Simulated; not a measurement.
# RbO2Yb, a composed functional: a self-consistent calculation at fixed positions

Program: an electronic-structure code (development build), plane waves with its own PAW datasets. The cell is strained, with displaced atoms. It was generated, and needn't be a real material.

## Input

Lengths are in Å, energies in eV and positions fractional. Keys for the starting density, mixing and convergence are left out.

```yaml
crystal:
  lattice:
    - [1.749597, 3.002169, -0.064086]
    - [-1.625965, 2.93079, -0.093578]
    - [0.014255, -2.148853, 6.63796]
  atoms:
    - { symbol: Rb, position: [0.017187, 0.958309, 0.998269] }
    - { symbol: O, position: [0.264395, 0.157018, 0.660331] }
    - { symbol: O, position: [0.813738, 0.743884, 0.337072] }
    - { symbol: Yb, position: [0.468926, 0.470761, 0.525818] }
kpoints:
  mp_grid: { grid: [4, 4, 2], shift: [0, 0, 0] }
magnetization:
  spin_polarized: false
scf:
  occupations: { method: fermi_dirac }
hamiltonian:
  pseudopotentials: { kind: paw }
  xc:
    exchange: hjs_pbesol
    correlation: pbesol
    exx: { coeff: 0.344, omega: 0.219 }
basis:
  ecutwfc: 420
```

## Result

The hybrid ran on the mesh above. Its free energy and density were then corrected to a 6×6×3 mesh, by adding the change that a PBEsol run showed between the two meshes.

- Free energy: -18086.3489 eV per cell, -4521.5872 eV per atom (its zero depends on the PAW datasets)
- Valence electrons: 45
- k-points at the start of the run: 20
- Spin: not polarised

Electrons near each atom are the smooth valence density's integral over a sphere (radii in Å: Rb 1.40, O 0.95, Yb 1.40). The spheres may overlap, only waves up to 11 Å⁻¹ are summed, and the values aren't ionic charges.

| Atom | Electrons |
|---|---|
| Rb 1 | 7.50 |
| O 2 | 5.81 |
| O 3 | 5.68 |
| Yb 4 | 22.44 |

Long-wave Fourier components of the smooth valence density, as its integral over the cell times exp(-iG·r), in electrons:

| h k l | d, Å | Re | Im |
|---|---|---|---|
| 0 0 1 | 6.578 | -20.2 | 3.46 |
| 0 0 2 | 3.289 | 16.5 | -5.46 |
| 1 1 -1 | 2.952 | -8.66 | -7.65 |
| 1 0 0 | 2.948 | -10.5 | -3.93 |
| 1 0 -1 | 2.866 | 10.8 | 7.16 |
| 0 1 0 | 2.832 | -9.48 | -1.18 |
| 1 1 0 | 2.796 | 10.3 | 5.85 |
| 0 1 -1 | 2.795 | 10.3 | 3.73 |
| 1 1 -2 | 2.601 | 21.2 | 10.4 |
| 1 0 1 | 2.543 | 23.9 | -1.30 |
| 0 1 1 | 2.442 | 22.1 | 2.81 |
| 1 0 -2 | 2.393 | -3.34 | -8.93 |
| 0 1 -2 | 2.373 | -4.08 | -4.48 |
| 1 1 1 | 2.311 | -4.62 | -2.05 |

This state isn't known to be the ground state.
